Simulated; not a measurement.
# Sr2Au2Sn2, a composed functional: a self-consistent calculation at fixed positions

Program: an electronic-structure code (development build), plane waves with its own PAW datasets. The cell is a known structure type with other elements put in, then strained and with its atoms displaced. It was generated, and needn't be a real material.

## Input

Lengths are in Å, energies in eV and positions fractional. Keys for the starting density, mixing and convergence are left out.

```yaml
crystal:
  lattice:
    - [2.596694, 4.491191, 0.044103]
    - [-2.623286, 4.506544, -0.036324]
    - [0.103952, 0.005805, 6.674534]
  atoms:
    - { symbol: Sr, position: [0.997409, 0.988571, 0.981852] }
    - { symbol: Sr, position: [0.017899, 0.000857, 0.515525] }
    - { symbol: Au, position: [0.338972, 0.317584, 0.24701] }
    - { symbol: Au, position: [0.682328, 0.655803, 0.751269] }
    - { symbol: Sn, position: [0.669926, 0.683146, 0.253249] }
    - { symbol: Sn, position: [0.32632, 0.31691, 0.745952] }
kpoints:
  mp_grid: { grid: [4, 4, 3], shift: [0.0, 0.0, 0.0] }
magnetization:
  spin_polarized: false
scf:
  occupations: { method: fermi_dirac, width: 0.0113 }
  lower_state_search: "off"
hamiltonian:
  pseudopotentials: { kind: paw }
  xc:
    exchange: { pbe: { weight: 1.0, kappa: 1.234, mu: 0.1207 } }
    correlation: { pbe: { weight: 1.0, beta: 0.057 } }
basis:
  ecutwfc: 420
```

## Result

- Free energy: -44860.1315 eV per cell, -7476.6886 eV per atom (its zero depends on the PAW datasets)
- Energy extrapolated to zero smearing: -44860.1306 eV per cell
- Valence electrons: 86
- k-points at the start of the run: 26
- Spin: not polarised

Electrons near each atom are the smooth valence density's integral over a sphere (radii in Å: Sr 1.40, Au 1.40, Sn 1.40). The spheres may overlap, only waves up to 11 Å⁻¹ are summed, and the values aren't ionic charges.

| Atom | Electrons |
|---|---|
| Sr 1 | 8.08 |
| Sr 2 | 8.09 |
| Au 3 | 17.74 |
| Au 4 | 17.77 |
| Sn 5 | 12.17 |
| Sn 6 | 12.21 |

Long-wave Fourier components of the smooth valence density, as its integral over the cell times exp(-iG·r), in electrons:

| h k l | d, Å | Re | Im |
|---|---|---|---|
| 0 0 1 | 6.672 | -0.12 | 1.73 |
| 0 1 0 | 4.526 | -10.2 | -0.80 |
| 1 0 0 | 4.502 | -11.1 | 0.19 |
| 1 1 0 | 4.499 | -16.2 | -0.62 |
| 0 1 -1 | 3.791 | 6.54 | 1.14 |
| 1 0 1 | 3.781 | -7.28 | 3.75 |
| 1 1 1 | 3.733 | 8.15 | 2.70 |
| 1 1 -1 | 3.727 | -7.99 | -0.16 |
| 0 1 1 | 3.701 | -6.48 | -0.45 |
| 1 0 -1 | 3.685 | 7.27 | -2.36 |
| 0 0 2 | 3.336 | -33.1 | -0.20 |
| 0 1 -2 | 2.719 | 25.5 | 0.90 |
| 1 0 2 | 2.717 | 23.7 | -0.67 |
| 1 1 2 | 2.682 | 28.9 | 0.51 |

This state isn't known to be the ground state.
